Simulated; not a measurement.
# K4ZnAs2, r2SCAN: a self-consistent calculation at fixed positions

Program: an electronic-structure code (development build), plane waves with its own PAW datasets. The cell matches entry 8102969 of the Crystallography Open Database, at 1.012 times its volume per atom.

## Input

Lengths are in Å, energies in eV and positions fractional. Keys for the starting density, mixing and convergence are left out.

```yaml
crystal:
  lattice:
    - [2.88801527, 1.66770351, 8.99174284]
    - [-2.88827632, 1.66770351, 8.99174284]
    - [0.0002711, -3.33540702, 8.99174284]
  atoms:
    - { symbol: K, position: [0.2088, 0.2088, 0.2088] }
    - { symbol: K, position: [0.7912, 0.7912, 0.7912] }
    - { symbol: K, position: [0.38479, 0.38479, 0.38479] }
    - { symbol: K, position: [0.61521, 0.61521, 0.61521] }
    - { symbol: Zn, position: [0.0, 0.0, 0.0] }
    - { symbol: As, position: [0.08535, 0.08535, 0.08535] }
    - { symbol: As, position: [0.91465, 0.91465, 0.91465] }
kpoints:
  mp_grid: { grid: [4, 4, 4], shift: [0.0, 0.0, 0.0] }
magnetization:
  spin_polarized: false
scf:
  occupations: { method: gaussian, width: 0.1139 }
  lower_state_search: "off"
hamiltonian:
  pseudopotentials: { kind: paw }
  xc: r2scan
basis:
  ecutwfc: 500
```

## Result

- Free energy: -19228.8653 eV per cell, -2746.9808 eV per atom (its zero depends on the PAW datasets)
- Energy extrapolated to zero smearing: -19228.8653 eV per cell
- Valence electrons: 78
- k-points at the start of the run: 36
- Spin: not polarised

Electrons near each atom are the smooth valence density's integral over a sphere (radii in Å: K 1.40, Zn 1.40, As 1.40). The spheres may overlap, only waves up to 11 Å⁻¹ are summed, and the values aren't ionic charges.

| Atom | Electrons |
|---|---|
| K 1 | 7.83 |
| K 2 | 7.83 |
| K 3 | 7.83 |
| K 4 | 7.83 |
| Zn 5 | 11.36 |
| As 6 | 14.04 |
| As 7 | 14.04 |

Long-wave Fourier components of the smooth valence density, as its integral over the cell times exp(-iG·r), in electrons:

| h k l | d, Å | Re | Im |
|---|---|---|---|
| 1 1 1 | 8.992 | 8.11 | 0.00 |
| 0 0 1 | 4.919 | 25.9 | 0.00 |
| 0 1 0 | 4.919 | 25.9 | 0.00 |
| 1 0 0 | 4.919 | 25.9 | 0.00 |
| 1 1 0 | 4.691 | 12.3 | 0.00 |
| 1 0 1 | 4.691 | 12.3 | 0.00 |
| 0 1 1 | 4.690 | 12.3 | 0.00 |
| 2 2 2 | 4.496 | -20.4 | 0.00 |
| 1 1 2 | 4.018 | -9.13 | 0.00 |
| 1 2 1 | 4.018 | -9.13 | 0.00 |
| 2 1 1 | 4.018 | -9.13 | 0.00 |
| 2 2 1 | 3.668 | 10.6 | 0.00 |
| 2 1 2 | 3.668 | 10.6 | 0.00 |
| 1 2 2 | 3.668 | 10.6 | 0.00 |

This state isn't known to be the ground state.
